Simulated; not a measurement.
# Si6MgPd, HSE06: a self-consistent calculation at fixed positions

Program: an electronic-structure code (development build), plane waves with its own PAW datasets. The cell is a known structure type with other elements put in, at an estimated volume. It was generated, and needn't be a real material.

## Input

Lengths are in Å, energies in eV and positions fractional. Keys for the starting density, mixing and convergence are left out.

```yaml
crystal:
  lattice:
    - [2.699543, 4.675739, 0.0]
    - [-2.699543, 4.675739, 0.0]
    - [0.0, -3.117159, 4.871461]
  atoms:
    - { symbol: Si, position: [0.244, 0.624, 0.775] }
    - { symbol: Si, position: [0.907, 0.244, 0.775] }
    - { symbol: Si, position: [0.624, 0.907, 0.775] }
    - { symbol: Si, position: [0.756, 0.376, 0.225] }
    - { symbol: Si, position: [0.093, 0.756, 0.225] }
    - { symbol: Si, position: [0.376, 0.093, 0.225] }
    - { symbol: Mg, position: [0.5, 0.5, 0.5] }
    - { symbol: Pd, position: [0.0, 0.0, 0.0] }
kpoints:
  mp_grid: { grid: [3, 3, 2], shift: [0, 0, 0] }
magnetization:
  spin_polarized: false
scf:
  occupations: { method: fermi_dirac, width: 0.0365 }
hamiltonian:
  pseudopotentials: { kind: paw }
  xc: hse06
basis:
  ecutwfc: 420
```

## Result

The hybrid ran on the mesh above. Its free energy and density were then corrected to a 4×4×4 mesh, by adding the change that a PBE run showed between the two meshes.

- Free energy: -12700.0101 eV per cell, -1587.5013 eV per atom (its zero depends on the PAW datasets)
- Valence electrons: 52
- k-points at the start of the run: 10
- Spin: not polarised

Electrons near each atom are the smooth valence density's integral over a sphere (radii in Å: Si 1.40, Mg 1.40, Pd 1.40). The spheres may overlap, only waves up to 11 Å⁻¹ are summed, and the values aren't ionic charges.

| Atom | Electrons |
|---|---|
| Si 1 | 3.93 |
| Si 2 | 3.92 |
| Si 3 | 3.93 |
| Si 4 | 3.93 |
| Si 5 | 3.92 |
| Si 6 | 3.93 |
| Mg 7 | 10.39 |
| Pd 8 | 19.57 |

Long-wave Fourier components of the smooth valence density, as its integral over the cell times exp(-iG·r), in electrons:

| h k l | d, Å | Re | Im |
|---|---|---|---|
| 0 0 1 | 4.872 | 8.69 | 0.00 |
| 0 1 0 | 4.453 | 6.81 | 0.00 |
| 1 1 -1 | 4.453 | 6.82 | 0.00 |
| 1 0 0 | 4.453 | 6.81 | 0.00 |
| 0 1 -1 | 3.938 | 22.8 | 0.00 |
| 1 0 -1 | 3.938 | 22.8 | 0.00 |
| 1 1 0 | 3.938 | 22.8 | 0.00 |
| 1 1 -2 | 2.879 | 17.8 | 0.00 |
| 0 1 1 | 2.879 | 17.8 | 0.00 |
| 1 0 1 | 2.879 | 17.8 | 0.00 |
| 1 2 -1 | 2.700 | 15.4 | 0.00 |
| 1 -1 0 | 2.700 | 15.4 | 0.00 |
| 2 1 -1 | 2.700 | 15.4 | 0.00 |
| 0 1 -2 | 2.478 | 3.28 | 0.00 |

This state isn't known to be the ground state.
